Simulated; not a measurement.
# MgSnNi2, HSE06: a self-consistent calculation at fixed positions

Program: an electronic-structure code (development build), plane waves with its own PAW datasets. The cell matches entry 1522736 of the Crystallography Open Database, at 0.997 times its volume per atom.

## Input

Lengths are in Å, energies in eV and positions fractional. Keys for the starting density, mixing and convergence are left out.

```yaml
crystal:
  lattice:
    - [0.0, 3.044912, 3.044912]
    - [3.044912, 0.0, 3.044912]
    - [3.044912, 3.044912, 0.0]
  atoms:
    - { symbol: Mg, position: [0.5, 0.5, 0.5] }
    - { symbol: Sn, position: [0.0, 0.0, 0.0] }
    - { symbol: Ni, position: [0.25, 0.25, 0.25], spin: 2.0 }
    - { symbol: Ni, position: [0.75, 0.75, 0.75], spin: 2.0 }
kpoints:
  mp_grid: { grid: [5, 5, 5], shift: [0, 0, 0] }
magnetization:
  spin_polarized: true
scf:
  occupations: { method: fermi_dirac }
hamiltonian:
  pseudopotentials: { kind: paw }
  xc: hse06
basis:
  ecutwfc: 420
```

## Result

- Free energy: -19629.0946 eV per cell, -4907.2736 eV per atom (its zero depends on the PAW datasets)
- Energy extrapolated to zero smearing: -19629.0712 eV per cell
- Valence electrons: 60
- k-points at the start of the run: 10
- Spin: collinear, with every site's spin moment under 0.01 μB

Electrons near each atom are the smooth valence density's integral over a sphere (radii in Å: Mg 1.40, Sn 1.40, Ni 1.38). The spheres may overlap, only waves up to 11 Å⁻¹ are summed, and the values aren't ionic charges.

| Atom | Electrons |
|---|---|
| Mg 1 | 9.34 |
| Sn 2 | 12.55 |
| Ni 3 | 17.78 |
| Ni 4 | 17.78 |

Long-wave Fourier components of the smooth valence density, as its integral over the cell times exp(-iG·r), in electrons:

| h k l | d, Å | Re | Im |
|---|---|---|---|
| 0 0 1 | 3.516 | 1.61 | 0.00 |
| 0 1 0 | 3.516 | 1.61 | 0.00 |
| 1 0 0 | 3.516 | 1.61 | 0.00 |
| 1 1 1 | 3.516 | 1.61 | 0.00 |
| 0 1 1 | 3.045 | -12.2 | 0.00 |
| 1 0 1 | 3.045 | -12.2 | 0.00 |
| 1 1 0 | 3.045 | -12.2 | 0.00 |
| 0 1 -1 | 2.153 | 34.1 | 0.00 |
| 1 0 -1 | 2.153 | 34.1 | 0.00 |
| 1 1 2 | 2.153 | 34.1 | 0.00 |
| 1 2 1 | 2.153 | 34.1 | 0.00 |
| 1 -1 0 | 2.153 | 34.1 | 0.00 |
| 2 1 1 | 2.153 | 34.1 | 0.00 |
| 0 1 2 | 1.836 | -0.81 | 0.00 |

This state isn't known to be the ground state.
